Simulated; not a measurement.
# Cs2PdCl4, PBE +U: a self-consistent calculation at fixed positions

Program: an electronic-structure code (development build), plane waves with its own PAW datasets. The cell is strained, with displaced atoms. It was generated, and needn't be a real material.

## Input

Lengths are in Å, energies in eV and positions fractional. Keys for the starting density, mixing and convergence are left out.

```yaml
crystal:
  lattice:
    - [7.569497, -0.028062, 0.046138]
    - [-0.028062, 7.391346, 0.077595]
    - [0.029112, 0.048961, 4.621602]
  atoms:
    - { symbol: Cs, position: [0.999838, 0.493867, 0.507872] }
    - { symbol: Cs, position: [0.473951, 0.983321, 0.504017] }
    - { symbol: Pd, position: [0.003391, 0.015341, 0.021052] }
    - { symbol: Cl, position: [0.218589, 0.220754, 0.008757] }
    - { symbol: Cl, position: [0.793248, 0.232246, 0.960275] }
    - { symbol: Cl, position: [0.771679, 0.786394, 0.966165] }
    - { symbol: Cl, position: [0.219367, 0.782726, 0.005675] }
kpoints:
  mp_grid: { grid: [3, 3, 4], shift: [0.5, 0.5, 0.5] }
magnetization:
  spin_polarized: false
scf:
  occupations: { method: methfessel_paxton, width: 0.0609 }
  lower_state_search: "off"
hamiltonian:
  pseudopotentials: { kind: paw }
  xc: pbe
  hubbard:
    projectors: all-electron-ortho-atomic
    sites: [{ species: Pd, l: d, u_eff: 2.57 }]
basis:
  ecutwfc: 420
```

## Result

- Free energy: -22641.3056 eV per cell, -3234.4722 eV per atom (its zero depends on the PAW datasets)
- Energy extrapolated to zero smearing: -22641.3056 eV per cell
- Valence electrons: 64
- k-points at the start of the run: 18
- Spin: not polarised

Electrons near each atom are the smooth valence density's integral over a sphere (radii in Å: Cs 1.40, Pd 1.40, Cl 1.28). The spheres may overlap, only waves up to 11 Å⁻¹ are summed, and the values aren't ionic charges.

| Atom | Electrons |
|---|---|
| Cs 1 | 6.70 |
| Cs 2 | 6.70 |
| Pd 3 | 17.38 |
| Cl 4 | 6.29 |
| Cl 5 | 6.25 |
| Cl 6 | 6.19 |
| Cl 7 | 6.22 |

Eigenvalues of the Hubbard occupation matrices (for one spin):

- Pd 3 4d: 0.55 0.98 0.99 0.99 0.99

Long-wave Fourier components of the smooth valence density, as its integral over the cell times exp(-iG·r), in electrons:

| h k l | d, Å | Re | Im |
|---|---|---|---|
| 1 0 0 | 7.569 | 21.8 | -1.55 |
| 0 1 0 | 7.390 | 21.1 | -1.23 |
| 1 -1 0 | 5.308 | 4.01 | 1.55 |
| 1 1 0 | 5.267 | 4.04 | -4.71 |
| 0 0 1 | 4.621 | 24.7 | 0.41 |
| 1 0 1 | 3.966 | 14.6 | -1.12 |
| 0 1 1 | 3.956 | 16.8 | -3.26 |
| 1 0 -1 | 3.922 | 19.7 | 1.48 |
| 0 1 -1 | 3.881 | 16.8 | -0.04 |
| 2 0 0 | 3.784 | 5.08 | 0.96 |
| 0 2 0 | 3.695 | 4.68 | -0.16 |
| 1 1 1 | 3.515 | 20.5 | -2.85 |
| 1 -1 -1 | 3.496 | 21.5 | 3.52 |
| 1 -1 1 | 3.474 | 20.6 | -0.79 |

This state isn't known to be the ground state.
